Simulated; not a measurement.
# Pd3BPr, a composed functional: a self-consistent calculation at fixed positions

Program: an electronic-structure code (development build), plane waves with its own PAW datasets. The cell is a known structure type with other elements put in, at an estimated volume. It was generated, and needn't be a real material.

## Input

Lengths are in Å, energies in eV and positions fractional. Keys for the starting density, mixing and convergence are left out.

```yaml
crystal:
  lattice:
    - [3.927295, 0.0, 0.0]
    - [0.0, 3.927295, 0.0]
    - [0.0, 0.0, 4.975229]
  atoms:
    - { symbol: Pd, position: [0.0, 0.5, 0.5] }
    - { symbol: Pd, position: [0.5, 0.0, 0.5] }
    - { symbol: B, position: [0.5, 0.5, 0.665] }
    - { symbol: Pr, position: [0.0, 0.0, 0.0] }
    - { symbol: Pd, position: [0.5, 0.5, 0.1076] }
kpoints:
  mp_grid: { grid: [3, 3, 2], shift: [0, 0, 0] }
magnetization:
  spin_polarized: false
scf:
  occupations: { method: gaussian, width: 0.2421 }
hamiltonian:
  pseudopotentials: { kind: paw }
  xc:
    exchange: pbe
    correlation: pbe
    exx: { coeff: 0.272, omega: 0.299 }
basis:
  ecutwfc: 420
```

## Result

The hybrid ran on the mesh above. Its free energy and density were then corrected to a 5×5×4 mesh, by adding the change that a PBE run showed between the two meshes.

- Free energy: -28022.3991 eV per cell, -5604.4798 eV per atom (its zero depends on the PAW datasets)
- Valence electrons: 70
- k-points at the start of the run: 6
- Spin: not polarised

Electrons near each atom are the smooth valence density's integral over a sphere (radii in Å: Pd 1.40, B 1.15, Pr 1.40). The spheres may overlap, only waves up to 11 Å⁻¹ are summed, and the values aren't ionic charges.

| Atom | Electrons |
|---|---|
| Pd 1 | 17.66 |
| Pd 2 | 17.66 |
| B 3 | 3.01 |
| Pr 4 | 10.45 |
| Pd 5 | 17.66 |

Long-wave Fourier components of the smooth valence density, as its integral over the cell times exp(-iG·r), in electrons:

| h k l | d, Å | Re | Im |
|---|---|---|---|
| 0 0 1 | 4.975 | -10.6 | -7.57 |
| 0 1 0 | 3.927 | -8.11 | 0.00 |
| 1 0 0 | 3.927 | -8.11 | 0.00 |
| 0 1 1 | 3.083 | -2.92 | 6.20 |
| 0 1 -1 | 3.083 | -2.92 | -6.20 |
| 1 0 1 | 3.083 | -2.92 | 6.20 |
| 1 0 -1 | 3.083 | -2.92 | -6.20 |
| 1 1 0 | 2.777 | -4.78 | 0.00 |
| 1 -1 0 | 2.777 | -4.78 | 0.00 |
| 0 0 2 | 2.488 | 25.4 | -10.4 |
| 1 1 1 | 2.425 | 29.9 | -5.22 |
| 1 1 -1 | 2.425 | 29.9 | 5.22 |
| 1 -1 1 | 2.425 | 29.9 | -5.22 |
| 1 -1 -1 | 2.425 | 29.9 | 5.22 |

A later search on this cell and these settings reached a state 64 meV per atom lower, so the state above isn't the ground state.
